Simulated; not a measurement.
# La8Co8O12Se7, PBE: a self-consistent calculation at fixed positions

Program: an electronic-structure code (development build), plane waves with its own PAW datasets. The cell is a crystal's, with a point defect. It was generated, and needn't be a real material.

## Input

Lengths are in Å, energies in eV and positions fractional. Keys for the starting density, mixing and convergence are left out.

```yaml
crystal:
  lattice:
    - [4.041826, 8.102927, 0.000732]
    - [8.096124, -0.006236, 0.001209]
    - [-2.02384, -2.025097, -9.179923]
  atoms:
    - { symbol: La, position: [0.667281, 0.32646, 0.626261] }
    - { symbol: La, position: [0.672264, 0.823141, 0.620637] }
    - { symbol: La, position: [0.164101, 0.075116, 0.643599] }
    - { symbol: La, position: [0.170705, 0.587946, 0.6399] }
    - { symbol: La, position: [0.828256, 0.436106, 0.366744] }
    - { symbol: La, position: [0.857513, 0.916189, 0.375549] }
    - { symbol: La, position: [0.332921, 0.173504, 0.364979] }
    - { symbol: La, position: [0.336708, 0.667841, 0.375718] }
    - { symbol: Co, position: [0.986129, 0.259912, 0.006805] }
    - { symbol: Co, position: [0.995033, 0.754992, 0.001018] }
    - { symbol: Co, position: [0.481074, 0.017117, 0.995252] }
    - { symbol: Co, position: [0.502425, 0.504596, 0.996771] }
    - { symbol: Co, position: [0.2361, 0.381785, 0.007413] }
    - { symbol: Co, position: [0.25262, 0.880287, 0.994157] }
    - { symbol: Co, position: [0.764862, 0.125606, 0.016476] }
    - { symbol: Co, position: [0.741296, 0.64573, 0.013592] }
    - { symbol: O, position: [0.863455, 0.188939, 0.503653] }
    - { symbol: O, position: [0.860605, 0.688721, 0.498418] }
    - { symbol: O, position: [0.382506, 0.439298, 0.492441] }
    - { symbol: O, position: [0.377287, 0.948518, 0.514778] }
    - { symbol: O, position: [0.620591, 0.052428, 0.48878] }
    - { symbol: O, position: [0.614757, 0.572158, 0.505274] }
    - { symbol: O, position: [0.134035, 0.306122, 0.508674] }
    - { symbol: O, position: [0.118205, 0.810592, 0.499689] }
    - { symbol: O, position: [0.258571, 0.120886, 0.985476] }
    - { symbol: O, position: [0.245627, 0.625543, 0.983859] }
    - { symbol: O, position: [0.754817, 0.369578, 0.991458] }
    - { symbol: O, position: [0.740836, 0.867016, 0.000634] }
    - { symbol: Se, position: [0.972693, 0.447454, 0.818948] }
    - { symbol: Se, position: [0.949907, 0.991671, 0.813473] }
    - { symbol: Se, position: [0.454082, 0.213087, 0.816685] }
    - { symbol: Se, position: [0.445015, 0.729312, 0.801722] }
    - { symbol: Se, position: [0.560564, 0.757451, 0.181771] }
    - { symbol: Se, position: [0.053746, 0.032898, 0.196826] }
    - { symbol: Se, position: [0.047003, 0.525628, 0.185094] }
kpoints:
  mp_grid: { grid: [3, 3, 2], shift: [0.0, 0.5, 0.5] }
magnetization:
  spin_polarized: false
scf:
  occupations: { method: fermi_dirac }
  lower_state_search: "off"
hamiltonian:
  pseudopotentials: { kind: paw }
  xc: pbe
total_charge: -1
basis:
  ecutwfc: 420
```

## Result

- Free energy: -136120.9268 eV per cell, -3889.1693 eV per atom (its zero depends on the PAW datasets)
- Energy extrapolated to zero smearing: -136120.3347 eV per cell
- Valence electrons: 409
- k-points at the start of the run: 9
- Spin: not polarised

Electrons near each atom are the smooth valence density's integral over a sphere (radii in Å: La 1.40, Co 1.39, O 0.95, Se 1.40). The spheres may overlap, only waves up to 11 Å⁻¹ are summed, and the values aren't ionic charges.

| Atom | Electrons |
|---|---|
| La 1 | 8.40 |
| La 2 | 8.50 |
| La 3 | 8.31 |
| La 4 | 8.24 |
| La 5 | 8.27 |
| La 6 | 8.41 |
| La 7 | 8.30 |
| La 8 | 8.38 |
| Co 9 | 16.79 |
| Co 10 | 16.44 |
| Co 11 | 16.88 |
| Co 12 | 16.44 |
| Co 13 | 16.61 |
| Co 14 | 16.54 |
| Co 15 | 16.44 |
| Co 16 | 16.85 |
| O 17 | 5.75 |
| O 18 | 5.80 |
| O 19 | 5.75 |
| O 20 | 5.70 |
| O 21 | 5.72 |
| O 22 | 5.75 |
| O 23 | 5.68 |
| O 24 | 5.79 |
| O 25 | 5.67 |
| O 26 | 5.59 |
| O 27 | 5.64 |
| O 28 | 5.63 |
| Se 29 | 15.12 |
| Se 30 | 15.09 |
| Se 31 | 15.03 |
| Se 32 | 15.08 |
| Se 33 | 15.13 |
| Se 34 | 15.08 |
| Se 35 | 15.13 |

Long-wave Fourier components of the smooth valence density, as its integral over the cell times exp(-iG·r), in electrons:

| h k l | d, Å | Re | Im |
|---|---|---|---|
| 0 0 1 | 9.180 | 95.6 | 13.3 |
| 1 0 0 | 7.915 | 16.2 | -5.70 |
| 0 1 0 | 7.212 | 3.75 | 12.6 |
| 1 1 0 | 6.941 | -6.80 | -18.9 |
| 1 0 -1 | 6.758 | 5.24 | 11.9 |
| 1 1 -1 | 6.494 | 3.14 | -16.4 |
| 0 1 -1 | 5.964 | -13.2 | -1.22 |
| 1 0 1 | 5.442 | 11.6 | -16.8 |
| 0 1 1 | 5.418 | 13.8 | 4.22 |
| 1 1 1 | 4.907 | -13.9 | -0.32 |
| 0 0 2 | 4.590 | 111 | 5.72 |
| 1 -1 0 | 4.489 | 4.58 | 16.8 |
| 1 1 -2 | 4.454 | 10.3 | 4.70 |
| 2 1 -1 | 4.418 | -3.03 | 18.3 |

This state isn't known to be the ground state.
